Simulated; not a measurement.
# O6HfNa2H6, PBE: a self-consistent calculation at fixed positions

Program: an electronic-structure code (development build), plane waves with its own PAW datasets. The cell is a slab in vacuum. It was generated, and needn't be a real material.

## Input

Lengths are in Å, energies in eV and positions fractional. Keys for the starting density, mixing and convergence are left out.

```yaml
crystal:
  lattice:
    - [6.029047, 0.0, 0.0]
    - [2.931766, 5.125157, 0.0]
    - [0.0, 0.0, 21.2445371]
  atoms:
    - { symbol: O, position: [0.582605, 0.838352, 0.58167388] }
    - { symbol: O, position: [0.062071, 0.454778, 0.51907919] }
    - { symbol: O, position: [0.685457, 0.955522, 0.45003132] }
    - { symbol: O, position: [0.739646, 0.479773, 0.4170683] }
    - { symbol: O, position: [0.299309, 0.824262, 0.48219763] }
    - { symbol: O, position: [0.67809, 0.347448, 0.5453179] }
    - { symbol: Hf, position: [0.678685, 0.650522, 0.4966577] }
    - { symbol: Na, position: [0.108104, 0.108043, 0.57501519] }
    - { symbol: Na, position: [0.235333, 0.222779, 0.41897892] }
    - { symbol: H, position: [0.676132, 0.921338, 0.59840322] }
    - { symbol: H, position: [0.166754, 0.563561, 0.53053833] }
    - { symbol: H, position: [0.751368, 0.058962, 0.46737662] }
    - { symbol: H, position: [0.649304, 0.385342, 0.40159678] }
    - { symbol: H, position: [0.185959, 0.747151, 0.46441483] }
    - { symbol: H, position: [0.582136, 0.234027, 0.52900592] }
kpoints:
  mp_grid: { grid: [4, 4, 1], shift: [0.5, 0.0, 0.0] }
magnetization:
  spin_polarized: false
scf:
  occupations: { method: fermi_dirac }
hamiltonian:
  pseudopotentials: { kind: paw }
  xc: pbe
basis:
  ecutwfc: 420
efield:
  axis: 3
  dipole_correction: true
```

## Result

- Free energy: -22200.7626 eV per cell, -1480.0508 eV per atom (its zero depends on the PAW datasets)
- Energy extrapolated to zero smearing: -22200.7626 eV per cell
- Valence electrons: 86
- k-points at the start of the run: 8
- Spin: not polarised

Electrons near each atom are the smooth valence density's integral over a sphere (radii in Å: O 0.95, Hf 1.40, Na 1.40, H 0.66). The spheres may overlap, only waves up to 11 Å⁻¹ are summed, and the values aren't ionic charges.

| Atom | Electrons |
|---|---|
| O 1 | 5.86 |
| O 2 | 5.75 |
| O 3 | 5.88 |
| O 4 | 5.90 |
| O 5 | 5.81 |
| O 6 | 5.73 |
| Hf 7 | 24.73 |
| Na 8 | 8.31 |
| Na 9 | 8.20 |
| H 10 | 1.02 |
| H 11 | 0.73 |
| H 12 | 1.10 |
| H 13 | 0.95 |
| H 14 | 0.84 |
| H 15 | 0.73 |

Long-wave Fourier components of the smooth valence density, as its integral over the cell times exp(-iG·r), in electrons:

| h k l | d, Å | Re | Im |
|---|---|---|---|
| 0 0 1 | 21.244 | -80.6 | -1.01 |
| 0 0 2 | 10.622 | 66.0 | 1.68 |
| 0 0 3 | 7.082 | -46.1 | -1.84 |
| 0 0 4 | 5.311 | 25.9 | 1.50 |
| 1 0 0 | 5.233 | -10.1 | 19.6 |
| 1 1 0 | 5.160 | -18.6 | -34.6 |
| 0 1 0 | 5.125 | -8.58 | 9.64 |
| 1 0 1 | 5.081 | 9.95 | -18.1 |
| 1 0 -1 | 5.081 | 9.49 | -20.1 |
| 1 1 1 | 5.014 | 18.6 | 34.6 |
| 1 1 -1 | 5.014 | 16.0 | 30.2 |
| 0 1 1 | 4.982 | 7.51 | -7.13 |
| 0 1 -1 | 4.982 | 10.6 | -14.0 |
| 1 0 2 | 4.694 | -9.15 | 15.8 |

This state isn't known to be the ground state.
